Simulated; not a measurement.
# La2Al2O6, r2SCAN: a self-consistent calculation at fixed positions

Program: an electronic-structure code (development build), plane waves with its own PAW datasets. The cell is strained, with displaced atoms. It was generated, and needn't be a real material.

## Input

Lengths are in Å, energies in eV and positions fractional. Keys for the starting density, mixing and convergence are left out.

```yaml
crystal:
  lattice:
    - [2.726844, 1.638169, 4.279705]
    - [-2.640307, 1.61007, 4.236636]
    - [0.018934, -3.03175, 4.181608]
  atoms:
    - { symbol: La, position: [0.226938, 0.270837, 0.253813] }
    - { symbol: La, position: [0.729235, 0.828019, 0.697309] }
    - { symbol: Al, position: [0.002062, 0.993395, 0.012788] }
    - { symbol: Al, position: [0.514441, 0.502379, 0.474739] }
    - { symbol: O, position: [0.804135, 0.702383, 0.234799] }
    - { symbol: O, position: [0.274602, 0.708092, 0.739706] }
    - { symbol: O, position: [0.731777, 0.236095, 0.784077] }
    - { symbol: O, position: [0.23368, 0.269603, 0.743288] }
    - { symbol: O, position: [0.767845, 0.250106, 0.245772] }
    - { symbol: O, position: [0.257325, 0.75321, 0.247563] }
kpoints:
  mp_grid: { grid: [4, 4, 4], shift: [0.0, 0.0, 0.0] }
magnetization:
  spin_polarized: false
scf:
  occupations: { method: tetrahedron }
  lower_state_search: "off"
hamiltonian:
  pseudopotentials: { kind: paw }
  xc: r2scan
basis:
  ecutwfc: 500
```

## Result

- Free energy: -17040.3194 eV per cell, -1704.0319 eV per atom (its zero depends on the PAW datasets)
- Valence electrons: 64
- k-points at the start of the run: 36
- Spin: not polarised

Electrons near each atom are the smooth valence density's integral over a sphere (radii in Å: La 1.40, Al 1.40, O 0.95). The spheres may overlap, only waves up to 11 Å⁻¹ are summed, and the values aren't ionic charges.

| Atom | Electrons |
|---|---|
| La 1 | 8.27 |
| La 2 | 8.28 |
| Al 3 | 4.13 |
| Al 4 | 4.59 |
| O 5 | 5.90 |
| O 6 | 5.86 |
| O 7 | 5.85 |
| O 8 | 5.83 |
| O 9 | 5.94 |
| O 10 | 5.90 |

Long-wave Fourier components of the smooth valence density, as the integral over the cell of the density times exp(-iG·r), in electrons:

| h k l | d, Å | Re | Im |
|---|---|---|---|
| 1 0 0 | 4.426 | 1.35 | -0.23 |
| 0 1 0 | 4.353 | -0.88 | -0.99 |
| 0 0 1 | 4.323 | -0.94 | -0.66 |
| 1 1 1 | 4.231 | -1.89 | -0.15 |
| 1 1 0 | 3.814 | 1.19 | 2.83 |
| 1 0 1 | 3.735 | 1.44 | -3.89 |
| 0 1 1 | 3.707 | 1.04 | 0.90 |
| 1 0 -1 | 2.698 | -1.20 | 4.06 |
| 1 -1 0 | 2.683 | -2.75 | 3.40 |
| 0 1 -1 | 2.674 | -2.26 | -3.31 |
| 2 1 1 | 2.663 | -1.37 | 0.62 |
| 1 2 1 | 2.620 | -1.45 | -4.40 |
| 1 1 2 | 2.582 | -1.79 | 2.04 |
| 2 1 0 | 2.314 | -3.54 | 0.07 |

This state isn't known to be the ground state.
